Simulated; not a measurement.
# Ge2Hg2S2, PBE: a self-consistent calculation at fixed positions

Program: an electronic-structure code (development build), plane waves with its own PAW datasets. The cell is a known structure type with other elements put in, then strained and with its atoms displaced. It was generated, and needn't be a real material.

## Input

Lengths are in Å, energies in eV and positions fractional. Keys for the starting density, mixing and convergence are left out.

```yaml
crystal:
  lattice:
    - [3.636144, -0.001086, -0.024597]
    - [-0.001086, 3.633206, 0.018218]
    - [-0.054099, 0.04007, 8.060863]
  atoms:
    - { symbol: Ge, position: [0.986602, 0.995467, 0.011044] }
    - { symbol: Ge, position: [0.543872, 0.537918, 0.014392] }
    - { symbol: Hg, position: [0.024358, 0.519929, 0.282487] }
    - { symbol: Hg, position: [0.496802, 0.961458, 0.729691] }
    - { symbol: S, position: [0.063998, 0.529594, 0.59485] }
    - { symbol: S, position: [0.55079, 0.001536, 0.386009] }
kpoints:
  mp_grid: { grid: [5, 5, 3], shift: [0.5, 0.0, 0.5] }
magnetization:
  spin_polarized: false
scf:
  occupations: { method: fermi_dirac }
  lower_state_search: "off"
hamiltonian:
  pseudopotentials: { kind: paw }
  xc: pbe
basis:
  ecutwfc: 420
```

## Result

- Free energy: -38017.0759 eV per cell, -6336.1793 eV per atom (its zero depends on the PAW datasets)
- Energy extrapolated to zero smearing: -38017.0337 eV per cell
- Valence electrons: 80
- k-points at the start of the run: 38
- Spin: not polarised

Electrons near each atom are the smooth valence density's integral over a sphere (radii in Å: Ge 1.40, Hg 1.40, S 1.32). The spheres may overlap, only waves up to 11 Å⁻¹ are summed, and the values aren't ionic charges.

| Atom | Electrons |
|---|---|
| Ge 1 | 13.09 |
| Ge 2 | 13.10 |
| Hg 3 | 18.71 |
| Hg 4 | 18.64 |
| S 5 | 5.27 |
| S 6 | 5.24 |

Long-wave Fourier components of the smooth valence density, as its integral over the cell times exp(-iG·r), in electrons:

| h k l | d, Å | Re | Im |
|---|---|---|---|
| 0 0 1 | 8.060 | 11.5 | -2.35 |
| 0 0 2 | 4.030 | -4.72 | -1.13 |
| 1 0 0 | 3.636 | 0.08 | 1.07 |
| 0 1 0 | 3.633 | 0.07 | 8.62 |
| 1 0 -1 | 3.331 | -0.63 | 27.1 |
| 0 1 1 | 3.325 | -0.13 | 24.1 |
| 0 1 -1 | 3.300 | 3.17 | -21.0 |
| 1 0 1 | 3.298 | -0.90 | -18.3 |
| 1 0 -2 | 2.718 | 1.78 | 1.08 |
| 0 1 2 | 2.712 | 0.43 | -4.21 |
| 0 0 3 | 2.687 | 29.8 | -5.21 |
| 0 1 -2 | 2.685 | -1.41 | 1.39 |
| 1 0 2 | 2.682 | 1.24 | 8.49 |
| 1 -1 0 | 2.571 | -7.49 | 3.81 |

This state isn't known to be the ground state.
